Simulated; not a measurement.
# Ta4Ni2S10, a composed functional: a self-consistent calculation at fixed positions

Program: an electronic-structure code (development build), plane waves with its own PAW datasets. The cell is a slab in vacuum. It was generated, and needn't be a real material.

## Input

Lengths are in Å, energies in eV and positions fractional. Keys for the starting density, mixing and convergence are left out.

```yaml
crystal:
  lattice:
    - [6.44674, 0.0, 0.0]
    - [-0.016565, -14.716944, 0.0]
    - [0.0, 0.0, 19.54310584]
  atoms:
    - { symbol: Ta, position: [0.463605, 0.885729, 0.4433479] }
    - { symbol: Ta, position: [0.381201, 0.377084, 0.51722595] }
    - { symbol: Ta, position: [0.32559, 0.122809, 0.539965] }
    - { symbol: Ta, position: [0.470969, 0.609594, 0.43493599] }
    - { symbol: Ni, position: [0.333613, 0.740299, 0.51134992] }
    - { symbol: Ni, position: [0.489609, 0.235953, 0.44737717] }
    - { symbol: S, position: [0.028219, 0.463652, 0.56506401] }
    - { symbol: S, position: [0.548092, 0.964604, 0.56386116] }
    - { symbol: S, position: [0.495057, 0.531665, 0.56436583] }
    - { symbol: S, position: [0.012117, 0.036264, 0.56346457] }
    - { symbol: S, position: [0.085777, 0.84382, 0.46462976] }
    - { symbol: S, position: [0.733835, 0.361805, 0.49263562] }
    - { symbol: S, position: [0.712228, 0.146862, 0.50178191] }
    - { symbol: S, position: [0.095595, 0.647115, 0.48185671] }
    - { symbol: S, position: [0.169656, 0.242744, 0.49413252] }
    - { symbol: S, position: [0.656363, 0.74663, 0.48187129] }
kpoints:
  mp_grid: { grid: [3, 2, 1], shift: [0.0, 0.5, 0.0] }
magnetization:
  spin_polarized: false
scf:
  occupations: { method: fermi_dirac }
  lower_state_search: "off"
hamiltonian:
  pseudopotentials: { kind: paw }
  xc: { exchange: r2scan, correlation: pbesol }
efield:
  axis: 3
  dipole_correction: true
basis:
  ecutwfc: 500
```

## Result

- Free energy: -60600.4093 eV per cell, -3787.5256 eV per atom (its zero depends on the PAW datasets)
- Energy extrapolated to zero smearing: -60600.1260 eV per cell
- Valence electrons: 148
- k-points at the start of the run: 3
- Spin: not polarised

Electrons near each atom are the smooth valence density's integral over a sphere (radii in Å: Ta 1.40, Ni 1.38, S 1.32). The spheres may overlap, only waves up to 11 Å⁻¹ are summed, and the values aren't ionic charges.

| Atom | Electrons |
|---|---|
| Ta 1 | 10.80 |
| Ta 2 | 10.96 |
| Ta 3 | 11.02 |
| Ta 4 | 10.79 |
| Ni 5 | 17.91 |
| Ni 6 | 17.67 |
| S 7 | 4.97 |
| S 8 | 5.09 |
| S 9 | 5.12 |
| S 10 | 5.15 |
| S 11 | 5.16 |
| S 12 | 5.23 |
| S 13 | 5.20 |
| S 14 | 5.21 |
| S 15 | 5.62 |
| S 16 | 5.43 |

Long-wave Fourier components of the smooth valence density, as the integral over the cell of the density times exp(-iG·r), in electrons:

| h k l | d, Å | Re | Im |
|---|---|---|---|
| 0 0 1 | 19.543 | -140 | -3.04 |
| 0 1 0 | 14.717 | -0.19 | -1.11 |
| 0 1 1 | 11.756 | 4.09 | 2.13 |
| 0 1 -1 | 11.756 | -3.49 | 0.17 |
| 0 0 2 | 9.772 | 119 | 5.79 |
| 0 1 2 | 8.141 | -6.97 | -2.75 |
| 0 1 -2 | 8.141 | 5.71 | 0.57 |
| 0 2 0 | 7.359 | -26.4 | -5.34 |
| 0 2 1 | 6.886 | 28.0 | 16.7 |
| 0 2 -1 | 6.886 | 26.2 | -7.03 |
| 0 0 3 | 6.514 | -88.9 | -7.94 |
| 1 0 0 | 6.447 | -51.9 | -32.6 |
| 1 0 1 | 6.122 | 50.6 | 40.7 |
| 1 0 -1 | 6.122 | 47.4 | 22.2 |

This state isn't known to be the ground state. Spin polarisation was switched off, and a magnetic state may lie much lower.
